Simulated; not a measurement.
# Mo2C3Er2, PBE +U: a self-consistent calculation at fixed positions

Program: an electronic-structure code (development build), plane waves with its own PAW datasets. The cell matches entry 1521829 of the Crystallography Open Database, at 0.962 times its volume per atom.

## Input

Lengths are in Å, energies in eV and positions fractional. Keys for the starting density, mixing and convergence are left out.

```yaml
crystal:
  lattice:
    - [5.70501535, 1.63307853, 0.0]
    - [5.70501535, -1.63307853, 0.0]
    - [2.01952312, 0.0, -5.1851428]
  atoms:
    - { symbol: Mo, position: [0.1516, 0.1516, 0.6722], spin: 2.0 }
    - { symbol: Mo, position: [0.8484, 0.8484, 0.3278], spin: 2.0 }
    - { symbol: C, position: [0.0, 0.0, 0.0] }
    - { symbol: Er, position: [0.3896, 0.3896, 0.8278], spin: 3.0 }
    - { symbol: Er, position: [0.6104, 0.6104, 0.1722], spin: 3.0 }
    - { symbol: C, position: [0.7511, 0.7511, 0.7382] }
    - { symbol: C, position: [0.2489, 0.2489, 0.2618] }
kpoints:
  mp_grid: { grid: [6, 6, 4], shift: [0.5, 0.5, 0.0] }
magnetization:
  spin_polarized: true
scf:
  occupations: { method: fermi_dirac }
hamiltonian:
  pseudopotentials: { kind: paw }
  xc: pbe
  hubbard:
    projectors: all-electron-ortho-atomic
    sites:
      - { species: Er, l: f, u_eff: 5.09 }
      - { species: Mo, l: d, u_eff: 3.66 }
basis:
  ecutwfc: 420
```

## Result

- Free energy: -34831.2257 eV per cell, -4975.8894 eV per atom (its zero depends on the PAW datasets)
- Energy extrapolated to zero smearing: -34831.1862 eV per cell
- Valence electrons: 84
- k-points at the start of the run: 72 (the crystal's symmetry wasn't imposed)
- Spin: collinear
- Total spin moment of the cell: about 6.0 μB

Electrons near each atom are the smooth valence density's integral over a sphere (radii in Å: Mo 1.40, C 1.06, Er 1.40). The spheres may overlap, only waves up to 11 Å⁻¹ are summed, and the values aren't ionic charges. The spin moments are the program's own, from other spheres that don't overlap.

| Atom | Electrons | Spin moment, μB |
|---|---|---|
| Mo 1 | 13.14 | -0.04 |
| Mo 2 | 13.14 | -0.04 |
| C 3 | 4.01 | 0.00 |
| Er 4 | 20.13 | 2.98 |
| Er 5 | 20.13 | 2.98 |
| C 6 | 3.98 | 0.00 |
| C 7 | 3.98 | 0.00 |

Long-wave Fourier components of the smooth valence density, as its integral over the cell times exp(-iG·r), in electrons:

| h k l | d, Å | Re | Im |
|---|---|---|---|
| 1 1 0 | 5.316 | -4.02 | 0.00 |
| 0 0 1 | 5.185 | 9.91 | 0.00 |
| 1 1 1 | 4.650 | -3.37 | 0.00 |
| 1 1 -1 | 3.180 | 20.4 | 0.00 |
| 0 1 0 | 3.122 | -10.8 | 0.00 |
| 1 0 0 | 3.122 | -10.8 | 0.00 |
| 2 2 1 | 2.816 | -21.3 | 0.00 |
| 0 1 1 | 2.810 | 9.77 | 0.00 |
| 1 0 1 | 2.810 | 9.77 | 0.00 |
| 1 1 2 | 2.758 | -26.7 | 0.00 |
| 2 2 0 | 2.658 | -28.9 | 0.00 |
| 0 0 2 | 2.593 | -23.6 | 0.00 |
| 0 1 -1 | 2.557 | -30.4 | 0.00 |
| 1 0 -1 | 2.557 | -30.4 | 0.00 |

This state isn't known to be the ground state. An open f shell has many self-consistent states, and a run often ends in a higher one.
